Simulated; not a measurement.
# Fe4C4O12, PBE +U: a self-consistent calculation at fixed positions

Program: an electronic-structure code (development build), plane waves with its own PAW datasets. The cell matches entry 9016491 of the Crystallography Open Database, at 0.982 times its volume per atom.

## Input

Lengths are in Å, energies in eV and positions fractional. Keys for the starting density, mixing and convergence are left out.

```yaml
crystal:
  lattice:
    - [0.0, 2.64401855, 9.5527653]
    - [-2.28978094, -1.32199934, 9.5527653]
    - [2.28978094, -1.32199934, 9.5527653]
  atoms:
    - { symbol: Fe, position: [0.0, 0.0, 0.0], spin: 4.0 }
    - { symbol: Fe, position: [0.5, 0.5, 0.5], spin: 4.0 }
    - { symbol: Fe, position: [0.25, 0.25, 0.25], spin: -4.0 }
    - { symbol: Fe, position: [0.75, 0.75, 0.75], spin: -4.0 }
    - { symbol: C, position: [0.125, 0.125, 0.125], spin: 0.0 }
    - { symbol: C, position: [0.625, 0.625, 0.625], spin: 0.0 }
    - { symbol: C, position: [0.375, 0.375, 0.375], spin: 0.0 }
    - { symbol: C, position: [0.875, 0.875, 0.875], spin: 0.0 }
    - { symbol: O, position: [0.125, 0.8486, 0.4014], spin: 0.0 }
    - { symbol: O, position: [0.625, 0.3486, 0.9014], spin: 0.0 }
    - { symbol: O, position: [0.4014, 0.125, 0.8486], spin: 0.0 }
    - { symbol: O, position: [0.9014, 0.625, 0.3486], spin: 0.0 }
    - { symbol: O, position: [0.3486, 0.9014, 0.625], spin: 0.0 }
    - { symbol: O, position: [0.8486, 0.4014, 0.125], spin: 0.0 }
    - { symbol: O, position: [0.375, 0.6514, 0.0986], spin: 0.0 }
    - { symbol: O, position: [0.875, 0.1514, 0.5986], spin: 0.0 }
    - { symbol: O, position: [0.0986, 0.375, 0.6514], spin: 0.0 }
    - { symbol: O, position: [0.5986, 0.875, 0.1514], spin: 0.0 }
    - { symbol: O, position: [0.1514, 0.5986, 0.875], spin: 0.0 }
    - { symbol: O, position: [0.6514, 0.0986, 0.375], spin: 0.0 }
kpoints:
  mp_grid: { grid: [5, 5, 5], shift: [0.0, 0.0, 0.0] }
magnetization:
  spin_polarized: true
scf:
  occupations: { method: fermi_dirac }
hamiltonian:
  pseudopotentials: { kind: paw }
  xc: pbe
  hubbard:
    projectors: all-electron-ortho-atomic
    sites: [{ species: Fe, l: d, u_eff: 4.22 }]
basis:
  ecutwfc: 420
```

## Result

- Free energy: -25724.0759 eV per cell, -1286.2038 eV per atom (its zero depends on the PAW datasets)
- Energy extrapolated to zero smearing: -25724.0759 eV per cell
- Valence electrons: 152
- k-points at the start of the run: 63 (the crystal's symmetry wasn't imposed)
- Spin: collinear
- Total spin moment of the cell: about 0.0 μB

Electrons near each atom are the smooth valence density's integral over a sphere (radii in Å: Fe 1.40, C 1.06, O 0.95). The spheres may overlap, only waves up to 11 Å⁻¹ are summed, and the values aren't ionic charges. The spin moments are the program's own, from other spheres that don't overlap.

| Atom | Electrons | Spin moment, μB |
|---|---|---|
| Fe 1 | 15.70 | 3.39 |
| Fe 2 | 15.70 | 3.39 |
| Fe 3 | 15.70 | -3.39 |
| Fe 4 | 15.70 | -3.39 |
| C 5 | 6.23 | 0.00 |
| C 6 | 6.23 | 0.00 |
| C 7 | 6.23 | 0.00 |
| C 8 | 6.23 | 0.00 |
| O 9 | 6.07 | 0.00 |
| O 10 | 6.07 | 0.00 |
| O 11 | 6.07 | 0.00 |
| O 12 | 6.07 | 0.00 |
| O 13 | 6.07 | 0.00 |
| O 14 | 6.07 | 0.00 |
| O 15 | 6.07 | 0.00 |
| O 16 | 6.07 | 0.00 |
| O 17 | 6.07 | 0.00 |
| O 18 | 6.07 | 0.00 |
| O 19 | 6.07 | 0.00 |
| O 20 | 6.07 | 0.00 |

Long-wave Fourier components of the smooth valence density, as its integral over the cell times exp(-iG·r), in electrons:

| h k l | d, Å | Re | Im |
|---|---|---|---|
| 1 0 0 | 3.929 | 0.00 | -0.03 |
| 1 1 0 | 3.822 | -0.03 | 0.00 |
| 1 0 1 | 3.822 | -0.03 | 0.00 |
| 0 1 1 | 3.822 | 0.06 | 0.00 |
| 2 1 1 | 3.470 | 26.4 | 0.00 |
| 1 2 1 | 3.470 | 26.5 | 0.00 |
| 1 1 2 | 3.470 | 26.3 | 0.00 |
| 2 2 1 | 3.261 | 0.00 | 0.05 |
| 2 1 2 | 3.261 | 0.00 | -0.08 |
| 1 2 2 | 3.261 | 0.00 | 0.04 |
| 3 2 2 | 2.849 | 0.00 | 0.11 |
| 2 3 2 | 2.849 | 0.00 | -0.13 |
| 3 3 2 | 2.658 | 60.3 | 0.00 |
| 3 2 3 | 2.658 | 60.0 | 0.00 |

This state isn't known to be the ground state.
